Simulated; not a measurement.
# DyPd, r2SCAN: a self-consistent calculation at fixed positions

Program: an electronic-structure code (development build), plane waves with its own PAW datasets. The cell is a known structure type with other elements put in, then strained and with its atoms displaced. It was generated, and needn't be a real material.

## Input

Lengths are in Å, energies in eV and positions fractional. Keys for the starting density, mixing and convergence are left out.

```yaml
crystal:
  lattice:
    - [3.458534, 0.010443, -0.018222]
    - [0.010443, 3.389122, 0.035403]
    - [-0.018222, 0.035403, 3.366698]
  atoms:
    - { symbol: Dy, position: [0.095653, 0.079611, 0.018984] }
    - { symbol: Pd, position: [0.569279, 0.451189, 0.47432] }
kpoints:
  mp_grid: { grid: [5, 5, 5], shift: [0.5, 0.0, 0.0] }
magnetization:
  spin_polarized: false
scf:
  occupations: { method: fermi_dirac }
  lower_state_search: standard
hamiltonian:
  pseudopotentials: { kind: paw }
  xc: r2scan
basis:
  ecutwfc: 500
```

## Result

- Free energy: -17600.3774 eV per cell, -8800.1887 eV per atom (its zero depends on the PAW datasets)
- Energy extrapolated to zero smearing: -17600.2242 eV per cell
- Valence electrons: 38
- k-points at the start of the run: 63
- Spin: not polarised

Electrons near each atom are the smooth valence density's integral over a sphere (radii in Å: Dy 1.40, Pd 1.40). The spheres may overlap, only waves up to 11 Å⁻¹ are summed, and the values aren't ionic charges.

| Atom | Electrons |
|---|---|
| Dy 1 | 18.08 |
| Pd 2 | 17.51 |

Long-wave Fourier components of the smooth valence density, as the integral over the cell of the density times exp(-iG·r), in electrons:

| h k l | d, Å | Re | Im |
|---|---|---|---|
| 1 0 0 | 3.458 | -0.32 | -2.38 |
| 0 1 0 | 3.389 | -0.15 | -10.5 |
| 0 0 1 | 3.366 | 0.96 | -3.68 |
| 1 1 0 | 2.428 | 14.3 | -10.7 |
| 1 0 -1 | 2.425 | 17.3 | -10.3 |
| 0 1 1 | 2.413 | 17.1 | -1.85 |
| 1 -1 0 | 2.413 | 17.5 | -7.46 |
| 1 0 1 | 2.399 | 16.9 | -9.46 |
| 0 1 -1 | 2.363 | 18.8 | -2.52 |
| 1 -1 -1 | 1.982 | 4.14 | 5.83 |
| 1 1 1 | 1.976 | -4.23 | -8.30 |
| 1 1 -1 | 1.962 | -2.10 | -5.03 |
| 1 -1 1 | 1.940 | 2.32 | 2.01 |
| 2 0 0 | 1.729 | 6.24 | -10.9 |

This state isn't known to be the ground state. Spin polarisation was switched off, and a magnetic state may lie much lower.
